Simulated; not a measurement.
# Zn5Co, a composed functional: a self-consistent calculation at fixed positions

Program: an electronic-structure code (development build), plane waves with its own PAW datasets. The cell is a known structure type with other elements put in, at an estimated volume. It was generated, and needn't be a real material.

## Input

Lengths are in Å, energies in eV and positions fractional. Keys for the starting density, mixing and convergence are left out.

```yaml
crystal:
  lattice:
    - [2.521006, 4.36651, 0.0]
    - [-2.521006, 4.36651, 0.0]
    - [0.0, 0.0, 4.002451]
  atoms:
    - { symbol: Zn, position: [0.3333, 0.3334, 0.0] }
    - { symbol: Zn, position: [0.6666, 0.6667, 0.0] }
    - { symbol: Co, position: [0.0, 0.0, 0.0], spin: 3.0 }
    - { symbol: Zn, position: [0.5, 0.5, 0.5] }
    - { symbol: Zn, position: [0.5, 0.0, 0.5] }
    - { symbol: Zn, position: [0.0, 0.5, 0.5] }
kpoints:
  mp_grid: { grid: [3, 3, 3], shift: [0, 0, 0] }
magnetization:
  spin_polarized: true
scf:
  occupations: { method: fermi_dirac }
hamiltonian:
  pseudopotentials: { kind: paw }
  xc:
    exchange: pbe
    correlation: pbe
    exx: { coeff: 0.273, omega: 0.247 }
basis:
  ecutwfc: 420
```

## Result

The hybrid ran on the mesh above. Its free energy and density were then corrected to a 4×4×5 mesh, by adding the change that a PBE run showed between the two meshes.

- Free energy: -21717.8086 eV per cell, -3619.6348 eV per atom (its zero depends on the PAW datasets)
- Valence electrons: 77
- Spin: collinear
- Total spin moment of the cell: about 1.6 μB

Electrons near each atom are the smooth valence density's integral over a sphere (radii in Å: Zn 1.40, Co 1.39). The spheres may overlap, only waves up to 11 Å⁻¹ are summed, and the values aren't ionic charges. The spin moments are the program's own, from other spheres that don't overlap.

| Atom | Electrons | Spin moment, μB |
|---|---|---|
| Zn 1 | 11.66 | 0.00 |
| Zn 2 | 11.66 | 0.00 |
| Co 3 | 16.04 | 2.03 |
| Zn 4 | 11.68 | 0.00 |
| Zn 5 | 11.68 | 0.00 |
| Zn 6 | 11.68 | 0.00 |

Long-wave Fourier components of the smooth valence density, as its integral over the cell times exp(-iG·r), in electrons:

| h k l | d, Å | Re | Im |
|---|---|---|---|
| 0 1 0 | 4.367 | -5.34 | 0.00 |
| 1 0 0 | 4.367 | -5.34 | 0.00 |
| 1 1 0 | 4.367 | -5.34 | 0.00 |
| 0 0 1 | 4.003 | 4.53 | 0.00 |
| 0 1 1 | 2.950 | 12.5 | 0.00 |
| 0 1 -1 | 2.950 | 12.5 | 0.00 |
| 1 0 1 | 2.950 | 12.5 | 0.00 |
| 1 0 -1 | 2.950 | 12.5 | 0.00 |
| 1 1 1 | 2.950 | 12.5 | 0.00 |
| 1 1 -1 | 2.950 | 12.5 | 0.00 |
| 1 -1 0 | 2.521 | 19.1 | 0.01 |
| 1 2 0 | 2.521 | 19.1 | 0.00 |
| 2 1 0 | 2.521 | 19.1 | 0.00 |
| 0 2 0 | 2.183 | 24.1 | 0.00 |

This state isn't known to be the ground state.
